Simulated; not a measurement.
# C4OPH5, a composed functional: a self-consistent calculation at fixed positions

Program: an electronic-structure code (development build), plane waves with its own PAW datasets. The system is an isolated atom, molecule or cluster in a periodic box.

## Input

Lengths are in Å, energies in eV and positions fractional. Keys for the starting density, mixing and convergence are left out.

```yaml
crystal:
  lattice:
    - [10.168278, 0.0, 0.0]
    - [0.0, 12.060906, 0.0]
    - [0.0, 0.0, 12.625041]
  atoms:
    - { symbol: C, position: [0.502894895, 0.518325889, 0.59879344] }
    - { symbol: O, position: [0.384004232, 0.561551601, 0.651346759] }
    - { symbol: P, position: [0.634414033, 0.591986386, 0.599584963] }
    - { symbol: C, position: [0.494130938, 0.405354648, 0.544852603] }
    - { symbol: C, position: [0.501613379, 0.39627024, 0.442807287] }
    - { symbol: C, position: [0.503447202, 0.388275903, 0.342573184] }
    - { symbol: H, position: [0.365585967, 0.50352407, 0.705555031] }
    - { symbol: H, position: [0.63148303, 0.6917827, 0.65066027] }
    - { symbol: H, position: [0.496621189, 0.332980326, 0.597334692] }
    - { symbol: H, position: [0.496847248, 0.3082173, 0.304240872] }
    - { symbol: H, position: [0.502260257, 0.459668022, 0.294444969] }
kpoints:
  mp_grid: { grid: [1, 1, 1], shift: [0.0, 0.0, 0.0] }
magnetization:
  spin_polarized: false
scf:
  occupations: { method: fixed }
  lower_state_search: "off"
hamiltonian:
  pseudopotentials: { kind: paw }
  xc: { exchange: { b88: 0.4, pbe: 0.6 }, correlation: pbe }
basis:
  ecutwfc: 420
```

## Result

- Free energy: -2402.4658 eV per cell, -218.4060 eV per atom (its zero depends on the PAW datasets)
- Valence electrons: 32
- k-points at the start of the run: 1
- Spin: not polarised

Electrons near each atom are the smooth valence density's integral over a sphere (radii in Å: C 1.06, O 0.95, P 1.39, H 0.66). The spheres may overlap, only waves up to 11 Å⁻¹ are summed, and the values aren't ionic charges.

| Atom | Electrons |
|---|---|
| C 1 | 4.42 |
| O 2 | 5.85 |
| P 3 | 5.28 |
| C 4 | 4.73 |
| C 5 | 4.59 |
| C 6 | 4.81 |
| H 7 | 0.98 |
| H 8 | 0.78 |
| H 9 | 0.82 |
| H 10 | 0.83 |
| H 11 | 0.87 |

Long-wave Fourier components of the smooth valence density, as its integral over the cell times exp(-iG·r), in electrons:

| h k l | d, Å | Re | Im |
|---|---|---|---|
| 0 0 1 | 12.625 | -22.2 | 6.70 |
| 0 1 0 | 12.061 | -25.6 | -2.71 |
| 1 0 0 | 10.168 | -26.5 | -0.41 |
| 0 1 1 | 8.721 | 10.7 | -3.97 |
| 0 1 -1 | 8.721 | 24.9 | 8.67 |
| 1 0 1 | 7.919 | 20.0 | -4.39 |
| 1 0 -1 | 7.919 | 17.2 | 3.23 |
| 1 1 0 | 7.774 | 20.3 | 5.39 |
| 1 -1 0 | 7.774 | 22.0 | -3.10 |
| 1 1 1 | 6.620 | -10.2 | 0.27 |
| 1 1 -1 | 6.620 | -17.8 | -6.96 |
| 1 -1 1 | 6.620 | -23.2 | 7.58 |
| 1 -1 -1 | 6.620 | -8.41 | -0.81 |
| 0 0 2 | 6.312 | 2.80 | -9.84 |

This state isn't known to be the ground state.
